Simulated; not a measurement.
# SnPtFe, a composed functional: a self-consistent calculation at fixed positions

Program: an electronic-structure code (development build), plane waves with its own PAW datasets. The cell is a known structure type with other elements put in, then strained and with its atoms displaced. It was generated, and needn't be a real material.

## Input

Lengths are in Å, energies in eV and positions fractional. Keys for the starting density, mixing and convergence are left out.

```yaml
crystal:
  lattice:
    - [-0.047289, 3.047283, 3.086662]
    - [3.092525, -0.083636, 3.123009]
    - [3.145916, 3.137021, -0.137027]
  atoms:
    - { symbol: Sn, position: [0.010853, 0.01399, 0.959662] }
    - { symbol: Pt, position: [0.548232, 0.478267, 0.470137] }
    - { symbol: Fe, position: [0.271615, 0.230885, 0.259782] }
kpoints:
  mp_grid: { grid: [3, 3, 3], shift: [0, 0, 0] }
magnetization:
  spin_polarized: false
scf:
  occupations: { method: fermi_dirac }
hamiltonian:
  pseudopotentials: { kind: paw }
  xc:
    exchange: pbe
    correlation: pbe
    exx: { coeff: 0.333, omega: 0.333 }
basis:
  ecutwfc: 420
```

## Result

The hybrid ran on the mesh above. Its free energy and density were then corrected to a 5×5×5 mesh, by adding the change that a PBE run showed between the two meshes.

- Free energy: -23031.6922 eV per cell, -7677.2307 eV per atom (its zero depends on the PAW datasets)
- Valence electrons: 48
- k-points at the start of the run: 14
- Spin: not polarised

Electrons near each atom are the smooth valence density's integral over a sphere (radii in Å: Sn 1.40, Pt 1.40, Fe 1.40). The spheres may overlap, only waves up to 11 Å⁻¹ are summed, and the values aren't ionic charges.

| Atom | Electrons |
|---|---|
| Sn 1 | 12.16 |
| Pt 2 | 16.88 |
| Fe 3 | 15.53 |

Long-wave Fourier components of the smooth valence density, as its integral over the cell times exp(-iG·r), in electrons:

| h k l | d, Å | Re | Im |
|---|---|---|---|
| 0 0 1 | 3.744 | -4.26 | -12.7 |
| 0 1 0 | 3.661 | -1.70 | -15.1 |
| 1 0 0 | 3.605 | -4.40 | -9.24 |
| 1 1 1 | 3.534 | -2.29 | 13.0 |
| 1 1 0 | 3.168 | 7.85 | -3.05 |
| 0 1 1 | 3.142 | 7.32 | 4.34 |
| 1 0 1 | 3.130 | 8.00 | 2.55 |
| 0 1 -1 | 2.291 | 23.0 | -0.74 |
| 1 0 -1 | 2.267 | 22.0 | -6.30 |
| 1 1 2 | 2.218 | 22.1 | 2.34 |
| 1 -1 0 | 2.217 | 21.7 | -5.44 |
| 1 2 1 | 2.196 | 22.4 | 1.63 |
| 2 1 1 | 2.168 | 21.7 | -3.78 |
| 1 1 -1 | 1.954 | -0.70 | -8.10 |

This state isn't known to be the ground state.
